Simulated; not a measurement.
# Cu4La4, BLYP: a self-consistent calculation at fixed positions

Program: an electronic-structure code (development build), plane waves with its own PAW datasets. The cell is disordered. It was generated, and needn't be a real material.

## Input

Lengths are in Å, energies in eV and positions fractional. Keys for the starting density, mixing and convergence are left out.

```yaml
crystal:
  lattice:
    - [3.888072, 1.442733, 0.623006]
    - [-0.666468, 5.734577, 0.865945]
    - [0.137715, 0.145473, 7.966235]
  atoms:
    - { symbol: Cu, position: [0.867708, 0.784094, 0.479605] }
    - { symbol: Cu, position: [0.25993, 0.22648, 0.41884] }
    - { symbol: Cu, position: [0.909847, 0.544921, 0.257981] }
    - { symbol: Cu, position: [0.826916, 0.148233, 0.297204] }
    - { symbol: La, position: [0.396945, 0.170443, 0.06118] }
    - { symbol: La, position: [0.414436, 0.50891, 0.630872] }
    - { symbol: La, position: [0.023528, 0.091481, 0.761681] }
    - { symbol: La, position: [0.751134, 0.627196, 0.925699] }
kpoints:
  mp_grid: { grid: [5, 3, 3], shift: [0.5, 0.0, 0.5] }
magnetization:
  spin_polarized: false
scf:
  occupations: { method: fermi_dirac, width: 0.068 }
  lower_state_search: "off"
hamiltonian:
  pseudopotentials: { kind: paw }
  xc: blyp
basis:
  ecutwfc: 420
```

## Result

- Free energy: -51610.0027 eV per cell, -6451.2503 eV per atom (its zero depends on the PAW datasets)
- Energy extrapolated to zero smearing: -51609.9442 eV per cell
- Valence electrons: 120
- k-points at the start of the run: 23
- Spin: not polarised

Electrons near each atom are the smooth valence density's integral over a sphere (radii in Å: Cu 1.40, La 1.40). The spheres may overlap, only waves up to 11 Å⁻¹ are summed, and the values aren't ionic charges.

| Atom | Electrons |
|---|---|
| Cu 1 | 18.56 |
| Cu 2 | 18.71 |
| Cu 3 | 18.57 |
| Cu 4 | 18.74 |
| La 5 | 8.46 |
| La 6 | 8.48 |
| La 7 | 8.52 |
| La 8 | 8.51 |

Long-wave Fourier components of the smooth valence density, as its integral over the cell times exp(-iG·r), in electrons:

| h k l | d, Å | Re | Im |
|---|---|---|---|
| 0 0 1 | 7.788 | -28.9 | -30.0 |
| 0 1 0 | 5.601 | -3.11 | -14.5 |
| 0 1 1 | 4.848 | -19.3 | 2.21 |
| 0 1 -1 | 4.296 | 10.9 | -2.05 |
| 1 0 0 | 4.019 | 27.3 | 17.3 |
| 0 0 2 | 3.894 | -4.02 | 24.2 |
| 1 0 1 | 3.786 | 1.85 | -16.3 |
| 1 1 0 | 3.698 | -24.5 | 7.04 |
| 1 1 1 | 3.648 | 11.2 | 1.32 |
| 0 1 2 | 3.406 | 17.9 | 21.7 |
| 1 0 -1 | 3.389 | -26.9 | 18.5 |
| 1 1 -1 | 3.100 | 6.99 | -28.2 |
| 0 1 -2 | 3.023 | -3.08 | 6.23 |
| 1 1 2 | 3.013 | -18.7 | 4.38 |

This state isn't known to be the ground state.
